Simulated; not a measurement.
# N6NiMoY2, r2SCAN: a self-consistent calculation at fixed positions

Program: an electronic-structure code (development build), plane waves with its own PAW datasets. The cell is a known structure type with other elements put in, then strained and with its atoms displaced. It was generated, and needn't be a real material.

## Input

Lengths are in Å, energies in eV and positions fractional. Keys for the starting density, mixing and convergence are left out.

```yaml
crystal:
  lattice:
    - [0.007511, 5.461743, 0.005246]
    - [5.347187, 0.007511, -0.038887]
    - [2.705013, 2.730895, -3.850081]
  atoms:
    - { symbol: "N", position: [0.265092, 0.256388, 0.496623] }
    - { symbol: "N", position: [0.744292, 0.752741, 0.494474] }
    - { symbol: Ni, position: [0.491576, 0.511496, 0.032238] }
    - { symbol: Mo, position: [0.014298, 0.97799, 0.012658] }
    - { symbol: "Y", position: [0.753574, 0.240639, 0.492597] }
    - { symbol: "Y", position: [0.238567, 0.747568, 0.504543] }
    - { symbol: "N", position: [0.211022, 0.27298, 0.997294] }
    - { symbol: "N", position: [0.277515, 0.804563, 0.01929] }
    - { symbol: "N", position: [0.786032, 0.736666, 0.026596] }
    - { symbol: "N", position: [0.725435, 0.238779, 0.983724] }
kpoints:
  mp_grid: { grid: [4, 4, 5], shift: [0.0, 0.0, 0.5] }
magnetization:
  spin_polarized: false
scf:
  occupations: { method: fermi_dirac }
  lower_state_search: "off"
hamiltonian:
  pseudopotentials: { kind: paw }
  xc: r2scan
basis:
  ecutwfc: 500
```

## Result

- Free energy: -20843.3357 eV per cell, -2084.3336 eV per atom (its zero depends on the PAW datasets)
- Energy extrapolated to zero smearing: -20843.2332 eV per cell
- Valence electrons: 84
- k-points at the start of the run: 42
- Spin: not polarised

Electrons near each atom are the smooth valence density's integral over a sphere (radii in Å: N 1.02, Ni 1.38, Mo 1.40, Y 1.40). The spheres may overlap, only waves up to 11 Å⁻¹ are summed, and the values aren't ionic charges.

| Atom | Electrons |
|---|---|
| N 1 | 4.98 |
| N 2 | 4.95 |
| Ni 3 | 18.65 |
| Mo 4 | 14.86 |
| Y 5 | 8.78 |
| Y 6 | 8.76 |
| N 7 | 4.93 |
| N 8 | 5.24 |
| N 9 | 5.12 |
| N 10 | 4.77 |

Long-wave Fourier components of the smooth valence density, as its integral over the cell times exp(-iG·r), in electrons:

| h k l | d, Å | Re | Im |
|---|---|---|---|
| 1 0 0 | 4.452 | -4.52 | -1.69 |
| 1 0 1 | 4.444 | -4.32 | 0.41 |
| 0 1 1 | 4.416 | -2.95 | 4.37 |
| 0 1 0 | 4.356 | -4.36 | 2.31 |
| 0 0 1 | 3.833 | 18.6 | -4.76 |
| 1 1 1 | 3.826 | 17.8 | -5.09 |
| 1 -1 0 | 3.815 | 18.2 | -0.85 |
| 2 0 1 | 2.731 | 23.9 | -2.17 |
| 1 1 2 | 2.720 | 20.5 | -5.13 |
| 1 -1 -1 | 2.720 | 21.6 | 2.91 |
| 1 1 0 | 2.696 | 21.8 | 0.31 |
| 1 -1 1 | 2.688 | 21.3 | -4.21 |
| 0 2 1 | 2.673 | 22.4 | -0.04 |
| 2 1 2 | 2.324 | -11.0 | 4.13 |

This state isn't known to be the ground state.
